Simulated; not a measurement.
# Pr4In4S7SeO4, PBE +U: a self-consistent calculation at fixed positions

Program: an electronic-structure code (development build), plane waves with its own PAW datasets. The cell is a crystal's, with a point defect. It was generated, and needn't be a real material.

## Input

Lengths are in Å, energies in eV and positions fractional. Keys for the starting density, mixing and convergence are left out.

```yaml
crystal:
  lattice:
    - [8.061358, -0.068733, 0.117714]
    - [-0.034423, 4.069196, -0.024962]
    - [4.21791, -0.113641, 13.034801]
  atoms:
    - { symbol: Pr, position: [0.08164, 0.245935, 0.095871], spin: 2.0 }
    - { symbol: Pr, position: [0.574747, 0.247589, 0.097898], spin: 2.0 }
    - { symbol: Pr, position: [0.427485, 0.731336, 0.901516], spin: 2.0 }
    - { symbol: Pr, position: [0.916893, 0.73758, 0.906635], spin: 2.0 }
    - { symbol: In, position: [0.318117, 0.261047, 0.611208] }
    - { symbol: In, position: [0.815933, 0.230346, 0.608602] }
    - { symbol: In, position: [0.184471, 0.744453, 0.389165] }
    - { symbol: In, position: [0.684207, 0.75338, 0.393435] }
    - { symbol: S, position: [0.423752, 0.252684, 0.41162] }
    - { symbol: S, position: [0.925196, 0.247111, 0.411472] }
    - { symbol: S, position: [0.086257, 0.76167, 0.588156] }
    - { symbol: S, position: [0.57558, 0.755223, 0.590492] }
    - { symbol: S, position: [0.232626, 0.261414, 0.789821] }
    - { symbol: Se, position: [0.727117, 0.254224, 0.793481] }
    - { symbol: S, position: [0.259417, 0.737176, 0.210391] }
    - { symbol: S, position: [0.781922, 0.739651, 0.206414] }
    - { symbol: O, position: [0.368543, 0.240023, 0.995248] }
    - { symbol: O, position: [0.875711, 0.259268, 0.000411] }
    - { symbol: O, position: [0.126889, 0.756868, 0.99745] }
    - { symbol: O, position: [0.630307, 0.748014, 0.996125] }
kpoints:
  mp_grid: { grid: [3, 5, 2], shift: [0.5, 0.0, 0.5] }
magnetization:
  spin_polarized: true
scf:
  occupations: { method: fermi_dirac, width: 0.0227 }
hamiltonian:
  pseudopotentials: { kind: paw }
  xc: pbe
  hubbard:
    sites: [{ species: Pr, l: f, u_eff: 2.77 }]
    projectors: all-electron-ortho-atomic
basis:
  ecutwfc: 420
```

## Result

- Free energy: -64206.2724 eV per cell, -3210.3136 eV per atom (its zero depends on the PAW datasets)
- Energy extrapolated to zero smearing: -64206.2724 eV per cell
- Valence electrons: 186
- k-points at the start of the run: 15
- Spin: collinear
- Total spin moment of the cell: about 8.0 μB

Electrons near each atom are the smooth valence density's integral over a sphere (radii in Å: Pr 1.40, In 1.40, S 1.32, Se 1.40, O 0.95). The spheres may overlap, only waves up to 11 Å⁻¹ are summed, and the values aren't ionic charges. The spin moments are the program's own, from other spheres that don't overlap.

| Atom | Electrons | Spin moment, μB |
|---|---|---|
| Pr 1 | 10.41 | 1.88 |
| Pr 2 | 10.33 | 1.90 |
| Pr 3 | 10.42 | 1.89 |
| Pr 4 | 10.46 | 1.86 |
| In 5 | 11.41 | 0.00 |
| In 6 | 11.41 | 0.00 |
| In 7 | 11.40 | 0.00 |
| In 8 | 11.35 | 0.00 |
| S 9 | 5.26 | 0.00 |
| S 10 | 5.27 | 0.00 |
| S 11 | 5.26 | 0.00 |
| S 12 | 5.28 | 0.00 |
| S 13 | 5.35 | -0.01 |
| Se 14 | 15.16 | -0.01 |
| S 15 | 5.36 | -0.01 |
| S 16 | 5.31 | -0.01 |
| O 17 | 5.70 | -0.03 |
| O 18 | 5.69 | -0.03 |
| O 19 | 5.68 | -0.03 |
| O 20 | 5.70 | -0.03 |

Long-wave Fourier components of the smooth valence density, as its integral over the cell times exp(-iG·r), in electrons:

| h k l | d, Å | Re | Im |
|---|---|---|---|
| 0 0 1 | 12.971 | 14.6 | 10.0 |
| 1 0 1 | 7.759 | -9.46 | -0.11 |
| 1 0 0 | 7.633 | -1.37 | 9.23 |
| 0 0 2 | 6.486 | 29.4 | 5.54 |
| 1 0 2 | 5.982 | -4.02 | -8.22 |
| 1 0 -1 | 5.812 | 9.42 | 5.67 |
| 1 0 3 | 4.421 | 7.65 | -6.80 |
| 0 0 3 | 4.324 | 14.7 | -5.19 |
| 1 0 -2 | 4.306 | 6.56 | -5.42 |
| 0 1 0 | 4.069 | -1.45 | -8.87 |
| 2 0 1 | 4.029 | 0.20 | -8.97 |
| 0 1 -1 | 3.895 | -22.6 | -2.00 |
| 2 0 2 | 3.880 | 18.8 | -2.24 |
| 0 1 1 | 3.869 | 19.2 | -2.93 |

This state isn't known to be the ground state. An open f shell has many self-consistent states, and a run often ends in a higher one.
